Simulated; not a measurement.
# CeSi3Pd, a composed functional: a self-consistent calculation at fixed positions

Program: an electronic-structure code (development build), plane waves with its own PAW datasets. The cell is a crystal's, with a point defect. It was generated, and needn't be a real material.

## Input

Lengths are in Å, energies in eV and positions fractional. Keys for the starting density, mixing and convergence are left out.

```yaml
crystal:
  lattice:
    - [0.113542, 4.484554, -0.046589]
    - [4.49044, 0.113542, -0.026732]
    - [2.335973, 2.358274, -5.582374]
  atoms:
    - { symbol: Ce, position: [0.629231, 0.597971, 0.762545] }
    - { symbol: Si, position: [0.745734, 0.271226, 0.467144] }
    - { symbol: Si, position: [0.285662, 0.781835, 0.482199] }
    - { symbol: Pd, position: [0.998318, 0.990039, 0.999799] }
    - { symbol: Si, position: [0.410589, 0.41001, 0.219744] }
kpoints:
  mp_grid: { grid: [3, 3, 2], shift: [0, 0, 0] }
magnetization:
  spin_polarized: false
scf:
  occupations: { method: fermi_dirac }
hamiltonian:
  pseudopotentials: { kind: paw }
  xc: { preset: r2scan0, exx: 0.188 }
basis:
  ecutwfc: 500
```

## Result

The hybrid ran on the mesh above. Its free energy and density were then corrected to a 5×4×3 mesh, by adding the change that an r2SCAN run showed between the two meshes.

- Free energy: -15486.7292 eV per cell, -3097.3458 eV per atom (its zero depends on the PAW datasets)
- Valence electrons: 42
- k-points at the start of the run: 10
- Spin: not polarised

Electrons near each atom are the smooth valence density's integral over a sphere (radii in Å: Ce 1.40, Si 1.40, Pd 1.40). The spheres may overlap, only waves up to 11 Å⁻¹ are summed, and the values aren't ionic charges.

| Atom | Electrons |
|---|---|
| Ce 1 | 9.50 |
| Si 2 | 3.17 |
| Si 3 | 3.16 |
| Pd 4 | 17.03 |
| Si 5 | 3.27 |

Long-wave Fourier components of the smooth valence density, as its integral over the cell times exp(-iG·r), in electrons:

| h k l | d, Å | Re | Im |
|---|---|---|---|
| 0 0 1 | 5.545 | 11.5 | 5.22 |
| 1 0 1 | 4.184 | 8.20 | -2.73 |
| 0 1 1 | 4.175 | 8.06 | -2.97 |
| 0 1 0 | 4.142 | 6.99 | 3.83 |
| 1 0 0 | 4.124 | 7.26 | 4.16 |
| 1 1 1 | 3.253 | 16.3 | 1.20 |
| 1 -1 0 | 3.093 | 15.6 | -1.72 |
| 1 0 2 | 2.880 | 13.7 | -2.41 |
| 0 1 2 | 2.869 | 14.9 | -1.20 |
| 0 1 -1 | 2.837 | 13.5 | 3.20 |
| 1 1 2 | 2.834 | 12.8 | 4.01 |
| 1 0 -1 | 2.823 | 14.2 | 2.13 |
| 1 1 0 | 2.778 | 13.5 | -2.64 |
| 0 0 2 | 2.772 | 8.20 | 0.47 |

This state isn't known to be the ground state.
